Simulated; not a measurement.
# CRhAu2Y2O4, r2SCAN: a self-consistent calculation at fixed positions

Program: an electronic-structure code (development build), plane waves with its own PAW datasets. The cell is a stack of two films. It was generated, and needn't be a real material.

## Input

Lengths are in Å, energies in eV and positions fractional. Keys for the starting density, mixing and convergence are left out.

```yaml
crystal:
  lattice:
    - [3.254377, 0.065869, -0.038439]
    - [1.570141, -2.70702, -0.109014]
    - [-0.199045, 0.5369, 16.486671]
  atoms:
    - { symbol: C, position: [0.955545, 0.212886, 0.034287] }
    - { symbol: Rh, position: [0.365722, 0.506124, 0.100629] }
    - { symbol: Au, position: [0.557366, 0.805106, 0.930097] }
    - { symbol: Au, position: [0.866318, 0.190485, 0.504101] }
    - { symbol: "Y", position: [0.179885, 0.583984, 0.718977] }
    - { symbol: "Y", position: [0.265901, 0.468765, 0.292537] }
    - { symbol: O, position: [0.535388, 0.85234, 0.786027] }
    - { symbol: O, position: [0.902397, 0.163781, 0.363549] }
    - { symbol: O, position: [0.54389, 0.837483, 0.23405] }
    - { symbol: O, position: [0.894674, 0.213799, 0.646684] }
kpoints:
  mp_grid: { grid: [6, 7, 2], shift: [0.0, 0.5, 0.5] }
magnetization:
  spin_polarized: false
scf:
  occupations: { method: methfessel_paxton, width: 0.0479 }
  lower_state_search: "off"
hamiltonian:
  pseudopotentials: { kind: paw }
  xc: r2scan
basis:
  ecutwfc: 500
```

## Result

- Free energy: -42989.4123 eV per cell, -4298.9412 eV per atom (its zero depends on the PAW datasets)
- Energy extrapolated to zero smearing: -42989.4121 eV per cell
- Valence electrons: 105
- k-points at the start of the run: 42
- Spin: not polarised

Electrons near each atom are the smooth valence density's integral over a sphere (radii in Å: C 1.06, Rh 1.40, Au 1.40, Y 1.40, O 0.95). The spheres may overlap, only waves up to 11 Å⁻¹ are summed, and the values aren't ionic charges.

| Atom | Electrons |
|---|---|
| C 1 | 3.52 |
| Rh 2 | 16.18 |
| Au 3 | 17.62 |
| Au 4 | 17.54 |
| Y 5 | 9.50 |
| Y 6 | 9.70 |
| O 7 | 5.78 |
| O 8 | 5.74 |
| O 9 | 5.85 |
| O 10 | 5.74 |

Long-wave Fourier components of the smooth valence density, as its integral over the cell times exp(-iG·r), in electrons:

| h k l | d, Å | Re | Im |
|---|---|---|---|
| 0 0 1 | 16.456 | 5.06 | -1.99 |
| 0 0 2 | 8.228 | 6.39 | -1.11 |
| 0 0 3 | 5.485 | 1.46 | -0.01 |
| 0 0 4 | 4.114 | 10.1 | 0.80 |
| 0 0 5 | 3.291 | -31.7 | 9.16 |
| 1 0 0 | 2.848 | -7.68 | 3.00 |
| 1 0 1 | 2.812 | -32.7 | -8.96 |
| 1 0 -1 | 2.801 | -19.6 | -12.9 |
| 1 1 0 | 2.744 | 11.6 | -7.17 |
| 0 0 6 | 2.743 | -7.30 | 8.77 |
| 0 1 0 | 2.734 | -2.67 | -0.69 |
| 1 1 -1 | 2.731 | -23.2 | 6.42 |
| 0 1 -1 | 2.726 | -0.63 | 16.0 |
| 1 0 2 | 2.701 | -3.17 | 9.08 |

This state isn't known to be the ground state.
